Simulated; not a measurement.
# Ta10As8F, a composed functional: a self-consistent calculation at fixed positions

Program: an electronic-structure code (development build), plane waves with its own PAW datasets. The cell is a crystal's, with a point defect. It was generated, and needn't be a real material.

## Input

Lengths are in Å, energies in eV and positions fractional. Keys for the starting density, mixing and convergence are left out.

```yaml
crystal:
  lattice:
    - [0.035234, -0.012858, 6.898312]
    - [4.936956, -4.965163, 1.758925]
    - [4.919135, 4.940914, 1.740559]
  atoms:
    - { symbol: Ta, position: [0.982645, 0.005148, 0.999589] }
    - { symbol: Ta, position: [0.491746, 0.00371, 0.988711] }
    - { symbol: As, position: [0.468093, 0.754785, 0.325993] }
    - { symbol: As, position: [0.958501, 0.770567, 0.328648] }
    - { symbol: As, position: [0.124724, 0.685137, 0.763572] }
    - { symbol: As, position: [0.645809, 0.65613, 0.758801] }
    - { symbol: As, position: [0.021428, 0.250835, 0.690619] }
    - { symbol: As, position: [0.544505, 0.200783, 0.654951] }
    - { symbol: As, position: [0.368504, 0.34831, 0.224079] }
    - { symbol: As, position: [0.842624, 0.350494, 0.236877] }
    - { symbol: Ta, position: [0.348867, 0.94452, 0.645411] }
    - { symbol: Ta, position: [0.854453, 0.938228, 0.658865] }
    - { symbol: Ta, position: [0.190115, 0.310168, 0.955809] }
    - { symbol: Ta, position: [0.707986, 0.333833, 0.93362] }
    - { symbol: Ta, position: [0.165012, 0.061469, 0.331787] }
    - { symbol: Ta, position: [0.632955, 0.062867, 0.315143] }
    - { symbol: Ta, position: [0.311159, 0.68483, 0.056921] }
    - { symbol: Ta, position: [0.812523, 0.682795, 0.061758] }
    - { symbol: F, position: [0.411938, 0.501651, 0.479769] }
kpoints:
  mp_grid: { grid: [3, 3, 3], shift: [0.0, 0.0, 0.5] }
magnetization:
  spin_polarized: false
scf:
  occupations: { method: fermi_dirac }
  lower_state_search: "off"
hamiltonian:
  pseudopotentials: { kind: paw }
  xc: { exchange: rpbe, correlation: pbe }
total_charge: -1
basis:
  ecutwfc: 420
```

## Result

- Free energy: -139143.4150 eV per cell, -7323.3376 eV per atom (its zero depends on the PAW datasets)
- Energy extrapolated to zero smearing: -139143.2984 eV per cell
- Valence electrons: 258
- k-points at the start of the run: 14
- Spin: not polarised

Electrons near each atom are the smooth valence density's integral over a sphere (radii in Å: Ta 1.40, As 1.40, F 0.96). The spheres may overlap, only waves up to 11 Å⁻¹ are summed, and the values aren't ionic charges.

| Atom | Electrons |
|---|---|
| Ta 1 | 11.46 |
| Ta 2 | 11.47 |
| As 3 | 14.49 |
| As 4 | 14.43 |
| As 5 | 14.38 |
| As 6 | 14.32 |
| As 7 | 14.50 |
| As 8 | 14.50 |
| As 9 | 14.42 |
| As 10 | 14.34 |
| Ta 11 | 11.38 |
| Ta 12 | 11.43 |
| Ta 13 | 11.37 |
| Ta 14 | 11.47 |
| Ta 15 | 11.25 |
| Ta 16 | 11.43 |
| Ta 17 | 11.35 |
| Ta 18 | 11.42 |
| F 19 | 6.70 |

Long-wave Fourier components of the smooth valence density, as its integral over the cell times exp(-iG·r), in electrons:

| h k l | d, Å | Re | Im |
|---|---|---|---|
| 0 1 0 | 6.993 | 16.0 | 1.64 |
| 0 0 1 | 6.968 | 14.8 | -2.32 |
| 1 0 0 | 6.489 | -6.12 | 1.21 |
| 1 1 0 | 5.464 | 3.96 | 1.20 |
| 1 0 1 | 5.441 | 5.94 | 10.0 |
| 0 1 -1 | 4.953 | -15.4 | -6.61 |
| 0 1 1 | 4.919 | -12.0 | 1.63 |
| 1 1 1 | 4.778 | -1.72 | -6.52 |
| 1 -1 0 | 4.268 | 2.03 | -2.05 |
| 1 0 -1 | 4.268 | 11.0 | -3.48 |
| 1 1 -1 | 3.942 | -6.96 | -2.97 |
| 1 -1 1 | 3.933 | -2.46 | -5.03 |
| 0 2 0 | 3.497 | -36.3 | -0.96 |
| 0 0 2 | 3.484 | -37.6 | -2.26 |

This state isn't known to be the ground state.
